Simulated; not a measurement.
# KCrF3, BLYP +U: a self-consistent calculation at fixed positions

Program: an electronic-structure code (development build), plane waves with its own PAW datasets. The cell is a known structure type with other elements put in, at an estimated volume. It was generated, and needn't be a real material.

## Input

Lengths are in Å, energies in eV and positions fractional. Keys for the starting density, mixing and convergence are left out.

```yaml
crystal:
  lattice:
    - [3.91602781, 0.0, 0.0]
    - [0.0, 3.91602781, 0.0]
    - [0.0, 0.0, 3.91602781]
  atoms:
    - { symbol: K, position: [0.5, 0.5, 0.5] }
    - { symbol: Cr, position: [0.0, 0.0, 0.0] }
    - { symbol: F, position: [0.5, 0.0, 0.0] }
    - { symbol: F, position: [0.0, 0.5, 0.0] }
    - { symbol: F, position: [0.0, 0.0, 0.5] }
kpoints:
  mp_grid: { grid: [5, 5, 5], shift: [0.5, 0.5, 0.5] }
magnetization:
  spin_polarized: false
scf:
  occupations: { method: gaussian, width: 0.1607 }
  lower_state_search: "off"
hamiltonian:
  pseudopotentials: { kind: paw }
  xc: blyp
  hubbard:
    projectors: all-electron-ortho-atomic
    sites: [{ species: Cr, l: d, u: 2.16, j: 0.8 }]
basis:
  ecutwfc: 420
```

## Result

- Free energy: -7362.0062 eV per cell, -1472.4012 eV per atom (its zero depends on the PAW datasets)
- Energy extrapolated to zero smearing: -7361.9624 eV per cell
- Valence electrons: 44
- k-points at the start of the run: 10
- Spin: not polarised

Electrons near each atom are the smooth valence density's integral over a sphere (radii in Å: K 1.40, Cr 1.40, F 0.96). The spheres may overlap, only waves up to 11 Å⁻¹ are summed, and the values aren't ionic charges.

| Atom | Electrons |
|---|---|
| K 1 | 7.89 |
| Cr 2 | 14.17 |
| F 3 | 6.78 |
| F 4 | 6.78 |
| F 5 | 6.78 |

Eigenvalues of the Hubbard occupation matrices (for one spin):

- Cr 2 3d: 0.14 0.14 0.70 0.70 0.70

Long-wave Fourier components of the smooth valence density, as its integral over the cell times exp(-iG·r), in electrons:

| h k l | d, Å | Re | Im |
|---|---|---|---|
| 0 0 1 | 3.916 | 10.7 | 0.00 |
| 0 1 0 | 3.916 | 10.7 | 0.00 |
| 1 0 0 | 3.916 | 10.7 | 0.00 |
| 0 1 1 | 2.769 | 8.35 | 0.00 |
| 0 1 -1 | 2.769 | 8.35 | 0.00 |
| 1 0 1 | 2.769 | 8.35 | 0.00 |
| 1 0 -1 | 2.769 | 8.35 | 0.00 |
| 1 1 0 | 2.769 | 8.35 | 0.00 |
| 1 -1 0 | 2.769 | 8.35 | 0.00 |
| 1 1 1 | 2.261 | -9.58 | 0.00 |
| 1 1 -1 | 2.261 | -9.58 | 0.00 |
| 1 -1 1 | 2.261 | -9.58 | 0.00 |
| 1 -1 -1 | 2.261 | -9.58 | 0.00 |
| 0 0 2 | 1.958 | 21.1 | 0.00 |

This state isn't known to be the ground state.
